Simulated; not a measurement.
# Ni3Mo, a composed functional: a self-consistent calculation at fixed positions

Program: an electronic-structure code (development build), plane waves with its own PAW datasets. The cell is a known structure type with other elements put in, then strained and with its atoms displaced. It was generated, and needn't be a real material.

## Input

Lengths are in Å, energies in eV and positions fractional. Keys for the starting density, mixing and convergence are left out.

```yaml
crystal:
  lattice:
    - [3.704253, 0.034198, 0.022634]
    - [0.034198, 3.68579, -0.007177]
    - [0.022634, -0.007177, 3.65304]
  atoms:
    - { symbol: Ni, position: [0.02174, 0.556975, 0.46296], spin: 2.0 }
    - { symbol: Ni, position: [0.486487, 0.083512, 0.42781], spin: 2.0 }
    - { symbol: Ni, position: [0.592037, 0.475613, 0.094003], spin: 2.0 }
    - { symbol: Mo, position: [0.062975, 0.939241, 0.978094], spin: 2.0 }
kpoints:
  mp_grid: { grid: [5, 5, 5], shift: [0, 0, 0] }
magnetization:
  spin_polarized: true
scf:
  occupations: { method: fermi_dirac }
hamiltonian:
  pseudopotentials: { kind: paw }
  xc:
    exchange: pbe
    correlation: pbe
    exx: { coeff: 0.155, omega: 0.278 }
basis:
  ecutwfc: 420
```

## Result

- Free energy: -22469.3059 eV per cell, -5617.3265 eV per atom (its zero depends on the PAW datasets)
- Energy extrapolated to zero smearing: -22469.2491 eV per cell
- Valence electrons: 68
- k-points at the start of the run: 63
- Spin: collinear
- Total spin moment of the cell: about 1.9 μB

Electrons near each atom are the smooth valence density's integral over a sphere (radii in Å: Ni 1.38, Mo 1.40). The spheres may overlap, only waves up to 11 Å⁻¹ are summed, and the values aren't ionic charges. The spin moments are the program's own, from other spheres that don't overlap.

| Atom | Electrons | Spin moment, μB |
|---|---|---|
| Ni 1 | 18.32 | 0.31 |
| Ni 2 | 18.43 | 0.39 |
| Ni 3 | 18.56 | 0.40 |
| Mo 4 | 12.79 | 0.55 |

Long-wave Fourier components of the smooth valence density, as the integral over the cell of the density times exp(-iG·r), in electrons:

| h k l | d, Å | Re | Im |
|---|---|---|---|
| 1 0 0 | 3.704 | -4.01 | 1.27 |
| 0 1 0 | 3.685 | -7.18 | -1.03 |
| 0 0 1 | 3.653 | -6.33 | -16.9 |
| 1 1 0 | 2.637 | -4.54 | 6.12 |
| 1 0 1 | 2.617 | -0.37 | 15.3 |
| 0 1 -1 | 2.600 | 0.44 | -3.53 |
| 0 1 1 | 2.589 | -5.90 | 7.78 |
| 1 -1 0 | 2.588 | -8.66 | -23.0 |
| 1 0 -1 | 2.585 | -7.04 | -3.34 |
| 1 1 1 | 2.144 | 32.4 | -11.5 |
| 1 1 -1 | 2.132 | 30.7 | -14.8 |
| 1 -1 1 | 2.123 | 21.7 | 0.93 |
| 1 -1 -1 | 2.101 | 35.3 | -3.72 |
| 2 0 0 | 1.852 | 25.6 | -12.6 |

This state isn't known to be the ground state.
